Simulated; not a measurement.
# O2CoLu, r2SCAN +U with spin-orbit coupling: a self-consistent calculation at fixed positions

Program: an electronic-structure code (development build), plane waves with its own PAW datasets. The cell is a known structure type with other elements put in, at an estimated volume. It was generated, and needn't be a real material.

## Input

Lengths are in Å, energies in eV and positions fractional. Keys for the starting density, mixing and convergence are left out.

```yaml
crystal:
  lattice:
    - [1.53419, 2.65729, 0.0]
    - [-1.53419, 2.65729, 0.0]
    - [0.0, -1.771527, 5.105975]
  atoms:
    - { symbol: O, position: [0.2268, 0.2268, 0.6804] }
    - { symbol: O, position: [0.7732, 0.7732, 0.3196] }
    - { symbol: Co, position: [0.0, 0.0, 0.0], spin: 3, spin_axis: [0.0, -0.32778, 0.94475] }
    - { symbol: Lu, position: [0.5, 0.5, 0.5] }
kpoints:
  mp_grid: { grid: [7, 7, 4], shift: [0.0, 0.0, 0.5] }
magnetization:
  noncollinear: true
  spin_orbit: true
scf:
  occupations: { method: fermi_dirac }
hamiltonian:
  pseudopotentials: { kind: paw_fr }
  xc: r2scan
  hubbard:
    projectors: all-electron-ortho-atomic
    sites: [{ species: Co, l: d, u: 6.44, j: 0.92 }]
basis:
  ecutwfc: 500
```

## Result

- Free energy: -20987.1686 eV per cell, -5246.7921 eV per atom (its zero depends on the PAW datasets)
- Energy extrapolated to zero smearing: -20987.1686 eV per cell
- Valence electrons: 54
- k-points at the start of the run: 56
- Spin: spinor wavefunctions
- Total spin moment of the cell: about (0.0, -0.7, 1.9) μB

Electrons near each atom are the smooth valence density's integral over a sphere (radii in Å: O 0.95, Co 1.39, Lu 1.40). The spheres may overlap, only waves up to 11 Å⁻¹ are summed, and the values aren't ionic charges. The spin moments are the program's own, under a smooth weight round each atom that overlaps its neighbours', so an atom can show some of a neighbour's spin and they needn't add up to the total.

| Atom | Electrons | Spin moment (x, y, z), μB |
|---|---|---|
| O 1 | 5.95 | 0.00, -0.02, 0.06 |
| O 2 | 5.95 | 0.00, -0.02, 0.06 |
| Co 3 | 16.18 | 0.00, -0.60, 1.73 |
| Lu 4 | 24.43 | 0.00, 0.00, 0.00 |

Eigenvalues of the Hubbard occupation matrices (spin and orbital together):

- Co 3 3d: 0.03 0.03 0.97 0.97 0.97 0.98 0.98 0.98 1.00 1.00

Long-wave Fourier components of the smooth valence density, as its integral over the cell times exp(-iG·r), in electrons:

| h k l | d, Å | Re | Im |
|---|---|---|---|
| 0 0 1 | 5.106 | -11.1 | 0.00 |
| 1 0 0 | 2.618 | -2.90 | 0.00 |
| 0 1 0 | 2.618 | -2.90 | 0.00 |
| 1 1 -1 | 2.618 | -2.90 | 0.00 |
| 0 0 2 | 2.553 | 22.1 | 0.00 |
| 1 0 -1 | 2.510 | 19.3 | 0.00 |
| 0 1 -1 | 2.510 | 19.3 | 0.00 |
| 1 1 0 | 2.510 | 19.3 | 0.00 |
| 1 0 1 | 2.183 | 30.0 | 0.00 |
| 0 1 1 | 2.183 | 30.0 | 0.00 |
| 1 1 -2 | 2.183 | 30.0 | 0.00 |
| 0 1 -2 | 2.007 | 1.33 | 0.00 |
| 1 0 -2 | 2.007 | 1.33 | 0.00 |
| 1 1 1 | 2.007 | 1.33 | 0.00 |

This state isn't known to be the ground state.
